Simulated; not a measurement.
# BaMnO3, a composed functional: a self-consistent calculation at fixed positions

Program: an electronic-structure code (development build), plane waves with its own PAW datasets. The cell is a known structure type with other elements put in, at an estimated volume. It was generated, and needn't be a real material.

## Input

Lengths are in Å, energies in eV and positions fractional. Keys for the starting density, mixing and convergence are left out.

```yaml
crystal:
  lattice:
    - [4.03719733, 0.0, 0.0]
    - [0.0, 4.03719733, 0.0]
    - [0.0, 0.0, 4.05556766]
  atoms:
    - { symbol: Ba, position: [0.0, 0.0, 0.0], spin: 0.0 }
    - { symbol: Mn, position: [0.5, 0.5, 0.5], spin: 4.5 }
    - { symbol: O, position: [0.5, 0.5, 0.0], spin: 0.0 }
    - { symbol: O, position: [0.5, 0.0, 0.5], spin: 0.0 }
    - { symbol: O, position: [0.0, 0.5, 0.5], spin: 0.0 }
kpoints:
  mp_grid: { grid: [3, 3, 3], shift: [0, 0, 0] }
magnetization:
  spin_polarized: true
scf:
  occupations: { method: fermi_dirac }
hamiltonian:
  pseudopotentials: { kind: paw }
  xc: { exchange: pbe, correlation: pbe, exx: { coeff: 0.129 } }
basis:
  ecutwfc: 420
```

## Result

The hybrid ran on the mesh above. Its free energy and density were then corrected to a 5×5×5 mesh, by adding the change that a PBE run showed between the two meshes.

- Free energy: -11554.8047 eV per cell, -2310.9609 eV per atom (its zero depends on the PAW datasets)
- Valence electrons: 43
- k-points at the start of the run: 6
- Spin: collinear
- Total spin moment of the cell: about 3.6 μB

Electrons near each atom are the smooth valence density's integral over a sphere (radii in Å: Ba 1.40, Mn 1.40, O 0.95). The spheres may overlap, only waves up to 11 Å⁻¹ are summed, and the values aren't ionic charges. The spin moments are the program's own, from other spheres that don't overlap.

| Atom | Electrons | Spin moment, μB |
|---|---|---|
| Ba 1 | 7.41 | 0.00 |
| Mn 2 | 14.74 | 2.90 |
| O 3 | 5.63 | 0.06 |
| O 4 | 5.62 | 0.14 |
| O 5 | 5.62 | 0.14 |

Long-wave Fourier components of the smooth valence density, as the integral over the cell of the density times exp(-iG·r), in electrons:

| h k l | d, Å | Re | Im |
|---|---|---|---|
| 0 0 1 | 4.056 | -11.5 | 0.00 |
| 0 1 0 | 4.037 | -11.6 | 0.00 |
| 1 0 0 | 4.037 | -11.6 | 0.00 |
| 0 1 1 | 2.861 | 8.60 | 0.00 |
| 0 1 -1 | 2.861 | 8.60 | 0.00 |
| 1 0 1 | 2.861 | 8.60 | 0.00 |
| 1 0 -1 | 2.861 | 8.60 | 0.00 |
| 1 1 0 | 2.855 | 8.59 | 0.00 |
| 1 -1 0 | 2.855 | 8.59 | 0.00 |
| 1 1 1 | 2.334 | 4.22 | 0.00 |
| 1 1 -1 | 2.334 | 4.22 | 0.00 |
| 1 -1 1 | 2.334 | 4.22 | 0.00 |
| 1 -1 -1 | 2.334 | 4.22 | 0.00 |
| 0 0 2 | 2.028 | 17.7 | 0.00 |

This state isn't known to be the ground state. The atoms' spin moments are those before the correction to the finer mesh.
